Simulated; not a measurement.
# YbCoTe5Se, r2SCAN: a self-consistent calculation at fixed positions

Program: an electronic-structure code (development build), plane waves with its own PAW datasets. The cell is a crystal's, with a point defect. It was generated, and needn't be a real material.

## Input

Lengths are in Å, energies in eV and positions fractional. Keys for the starting density, mixing and convergence are left out.

```yaml
crystal:
  lattice:
    - [5.082483, -0.004561, 0.044585]
    - [-0.004561, 5.023255, -0.005013]
    - [0.07158, -0.008048, 8.175331]
  atoms:
    - { symbol: Yb, position: [0.99498, 0.001431, 0.003156] }
    - { symbol: Co, position: [0.005844, 0.003971, 0.503446] }
    - { symbol: Te, position: [0.505912, 0.508547, 0.994147] }
    - { symbol: Te, position: [0.502243, 0.00086, 0.299538] }
    - { symbol: Te, position: [0.999129, 0.50922, 0.308714] }
    - { symbol: Te, position: [0.500325, 0.997626, 0.691253] }
    - { symbol: Te, position: [0.007395, 0.512064, 0.697265] }
    - { symbol: Se, position: [0.544679, 0.567192, 0.52865] }
kpoints:
  mp_grid: { grid: [4, 4, 3], shift: [0.5, 0.5, 0.0] }
magnetization:
  spin_polarized: false
scf:
  occupations: { method: fermi_dirac }
  lower_state_search: standard
hamiltonian:
  pseudopotentials: { kind: paw }
  xc: r2scan
basis:
  ecutwfc: 500
```

## Result

- Free energy: -59388.0669 eV per cell, -7423.5084 eV per atom (its zero depends on the PAW datasets)
- Energy extrapolated to zero smearing: -59387.9430 eV per cell
- Valence electrons: 137
- k-points at the start of the run: 24
- Spin: not polarised

Electrons near each atom are the smooth valence density's integral over a sphere (radii in Å: Yb 1.40, Co 1.39, Te 1.40, Se 1.40). The spheres may overlap, only waves up to 11 Å⁻¹ are summed, and the values aren't ionic charges.

| Atom | Electrons |
|---|---|
| Yb 1 | 21.88 |
| Co 2 | 16.14 |
| Te 3 | 14.03 |
| Te 4 | 14.00 |
| Te 5 | 14.01 |
| Te 6 | 14.08 |
| Te 7 | 14.03 |
| Se 8 | 15.04 |

Long-wave Fourier components of the smooth valence density, as its integral over the cell times exp(-iG·r), in electrons:

| h k l | d, Å | Re | Im |
|---|---|---|---|
| 0 0 1 | 8.174 | -13.8 | 2.99 |
| 1 0 0 | 5.082 | 9.31 | 4.03 |
| 0 1 0 | 5.023 | 10.0 | 7.55 |
| 1 0 1 | 4.350 | 4.92 | -4.17 |
| 0 1 -1 | 4.284 | 6.05 | -1.94 |
| 1 0 -1 | 4.282 | 4.72 | 0.53 |
| 0 1 1 | 4.276 | 3.24 | -7.90 |
| 0 0 2 | 4.087 | 20.9 | -5.34 |
| 1 -1 0 | 3.576 | 11.3 | 1.69 |
| 1 1 0 | 3.569 | 8.59 | -7.15 |
| 1 -1 1 | 3.293 | 16.0 | 2.11 |
| 1 1 1 | 3.284 | 20.2 | 8.97 |
| 1 -1 -1 | 3.260 | 17.2 | -2.73 |
| 1 1 -1 | 3.258 | 18.0 | 4.87 |

This state isn't known to be the ground state.
